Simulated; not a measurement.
# O6Rb2Na4B2, r2SCAN: a self-consistent calculation at fixed positions

Program: an electronic-structure code (development build), plane waves with its own PAW datasets. The cell is strained, with displaced atoms. It was generated, and needn't be a real material.

## Input

Lengths are in Å, energies in eV and positions fractional. Keys for the starting density, mixing and convergence are left out.

```yaml
crystal:
  lattice:
    - [6.276221, 0.01765, 0.069845]
    - [0.016347, 5.818312, 0.058425]
    - [0.063194, 0.057078, 5.75249]
  atoms:
    - { symbol: O, position: [0.251927, 0.954602, 0.657747] }
    - { symbol: O, position: [0.251679, 0.529277, 0.656531] }
    - { symbol: O, position: [0.751111, 0.037787, 0.369981] }
    - { symbol: O, position: [0.757067, 0.478287, 0.346979] }
    - { symbol: Rb, position: [0.747182, 0.77808, 0.880489] }
    - { symbol: Rb, position: [0.229716, 0.243662, 0.128365] }
    - { symbol: O, position: [0.251321, 0.737094, 0.031686] }
    - { symbol: O, position: [0.742234, 0.244453, 0.965964] }
    - { symbol: Na, position: [0.47152, 0.754417, 0.359285] }
    - { symbol: Na, position: [0.026145, 0.752517, 0.353954] }
    - { symbol: Na, position: [0.975424, 0.238517, 0.648991] }
    - { symbol: Na, position: [0.512988, 0.241981, 0.64187] }
    - { symbol: B, position: [0.2475, 0.747326, 0.78737] }
    - { symbol: B, position: [0.747134, 0.23817, 0.223452] }
kpoints:
  mp_grid: { grid: [3, 3, 3], shift: [0.5, 0.0, 0.5] }
magnetization:
  spin_polarized: false
scf:
  occupations: { method: gaussian, width: 0.1518 }
  lower_state_search: "off"
hamiltonian:
  pseudopotentials: { kind: paw }
  xc: r2scan
basis:
  ecutwfc: 500
```

## Result

- Free energy: -16248.2165 eV per cell, -1160.5869 eV per atom (its zero depends on the PAW datasets)
- Energy extrapolated to zero smearing: -16248.2165 eV per cell
- Valence electrons: 96
- k-points at the start of the run: 14
- Spin: not polarised

Electrons near each atom are the smooth valence density's integral over a sphere (radii in Å: O 0.95, Rb 1.40, Na 1.40, B 1.15). The spheres may overlap, only waves up to 11 Å⁻¹ are summed, and the values aren't ionic charges.

| Atom | Electrons |
|---|---|
| O 1 | 5.83 |
| O 2 | 5.76 |
| O 3 | 5.81 |
| O 4 | 5.69 |
| Rb 5 | 7.47 |
| Rb 6 | 7.47 |
| O 7 | 5.83 |
| O 8 | 5.76 |
| Na 9 | 8.37 |
| Na 10 | 8.39 |
| Na 11 | 8.37 |
| Na 12 | 8.39 |
| B 13 | 4.73 |
| B 14 | 4.12 |

Long-wave Fourier components of the smooth valence density, as its integral over the cell times exp(-iG·r), in electrons:

| h k l | d, Å | Re | Im |
|---|---|---|---|
| 1 0 0 | 6.275 | 0.57 | -0.81 |
| 0 1 0 | 5.817 | 2.32 | 0.47 |
| 0 0 1 | 5.751 | -11.3 | 0.63 |
| 1 0 1 | 4.287 | 7.63 | -1.15 |
| 1 1 0 | 4.277 | 11.5 | 1.10 |
| 1 -1 0 | 4.255 | -11.8 | 2.19 |
| 1 0 -1 | 4.194 | -6.56 | 0.77 |
| 0 1 1 | 4.131 | 10.4 | 1.49 |
| 0 1 -1 | 4.050 | -11.4 | -1.43 |
| 1 1 1 | 3.482 | -3.02 | 0.65 |
| 1 -1 1 | 3.421 | 0.46 | 0.90 |
| 1 -1 -1 | 3.420 | 2.78 | 0.73 |
| 1 1 -1 | 3.384 | 0.07 | -0.43 |
| 2 0 0 | 3.138 | -13.6 | 0.11 |

This state isn't known to be the ground state.
